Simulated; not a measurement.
# Ge2O8Cd2Li4, a composed functional: a self-consistent calculation at fixed positions

Program: an electronic-structure code (development build), plane waves with its own PAW datasets. The cell is a slab in vacuum. It was generated, and needn't be a real material.

## Input

Lengths are in Å, energies in eV and positions fractional. Keys for the starting density, mixing and convergence are left out.

```yaml
crystal:
  lattice:
    - [5.309575, 0.0, 0.0]
    - [0.092621, 5.533216, 0.0]
    - [0.0, 0.0, 16.277743]
  atoms:
    - { symbol: Ge, position: [0.985416, 0.807618, 0.165456] }
    - { symbol: Ge, position: [0.49871, 0.112206, 0.372747] }
    - { symbol: O, position: [0.36634, 0.84315, 0.152789] }
    - { symbol: O, position: [0.910044, 0.161831, 0.379862] }
    - { symbol: O, position: [0.884402, 0.626267, 0.075654] }
    - { symbol: O, position: [0.424631, 0.310896, 0.050775] }
    - { symbol: O, position: [0.863744, 0.642637, 0.245093] }
    - { symbol: O, position: [0.40527, 0.315582, 0.276966] }
    - { symbol: Cd, position: [0.998394, 0.855045, 0.390586] }
    - { symbol: Cd, position: [0.472069, 0.136142, 0.162057] }
    - { symbol: Li, position: [0.501617, 0.633864, 0.071542] }
    - { symbol: Li, position: [0.013586, 0.317565, 0.057806] }
    - { symbol: Li, position: [0.509708, 0.642101, 0.263865] }
    - { symbol: Li, position: [0.036064, 0.301354, 0.269372] }
    - { symbol: O, position: [0.373034, 0.865096, 0.372145] }
    - { symbol: O, position: [0.905992, 0.160605, 0.164637] }
kpoints:
  mp_grid: { grid: [4, 3, 1], shift: [0.5, 0.5, 0.0] }
magnetization:
  spin_polarized: false
scf:
  occupations: { method: methfessel_paxton, width: 0.0205 }
  lower_state_search: "off"
hamiltonian:
  pseudopotentials: { kind: paw }
  xc:
    exchange: { pbe: { weight: 1.0, kappa: 0.929, mu: 0.2401 } }
    correlation: lda
basis:
  ecutwfc: 420
```

## Result

- Free energy: -30787.8629 eV per cell, -1924.2414 eV per atom (its zero depends on the PAW datasets)
- Energy extrapolated to zero smearing: -30787.8629 eV per cell
- Valence electrons: 128
- k-points at the start of the run: 6
- Spin: not polarised

Electrons near each atom are the smooth valence density's integral over a sphere (radii in Å: Ge 1.40, O 0.95, Cd 1.40, Li 1.40). The spheres may overlap, only waves up to 11 Å⁻¹ are summed, and the values aren't ionic charges.

| Atom | Electrons |
|---|---|
| Ge 1 | 13.89 |
| Ge 2 | 14.23 |
| O 3 | 5.86 |
| O 4 | 5.72 |
| O 5 | 5.63 |
| O 6 | 5.51 |
| O 7 | 5.75 |
| O 8 | 5.66 |
| Cd 9 | 19.33 |
| Cd 10 | 19.56 |
| Li 11 | 3.48 |
| Li 12 | 3.15 |
| Li 13 | 3.31 |
| Li 14 | 3.29 |
| O 15 | 5.98 |
| O 16 | 5.62 |

Long-wave Fourier components of the smooth valence density, as its integral over the cell times exp(-iG·r), in electrons:

| h k l | d, Å | Re | Im |
|---|---|---|---|
| 0 0 1 | 16.278 | 5.56 | -93.8 |
| 0 0 2 | 8.139 | -20.9 | -5.19 |
| 0 1 0 | 5.533 | 31.3 | 0.36 |
| 0 0 3 | 5.426 | -6.08 | -34.5 |
| 1 0 0 | 5.309 | 0.02 | -2.07 |
| 0 1 1 | 5.239 | -15.0 | -30.6 |
| 0 1 -1 | 5.239 | -15.3 | 18.5 |
| 1 0 1 | 5.047 | -9.76 | 1.34 |
| 1 0 -1 | 5.047 | -6.90 | -1.09 |
| 0 1 2 | 4.576 | -9.46 | 13.5 |
| 0 1 -2 | 4.576 | -1.29 | -9.80 |
| 1 0 2 | 4.447 | 4.95 | 7.77 |
| 1 0 -2 | 4.447 | 3.30 | -7.45 |
| 0 0 4 | 4.069 | -45.1 | 16.8 |

This state isn't known to be the ground state.
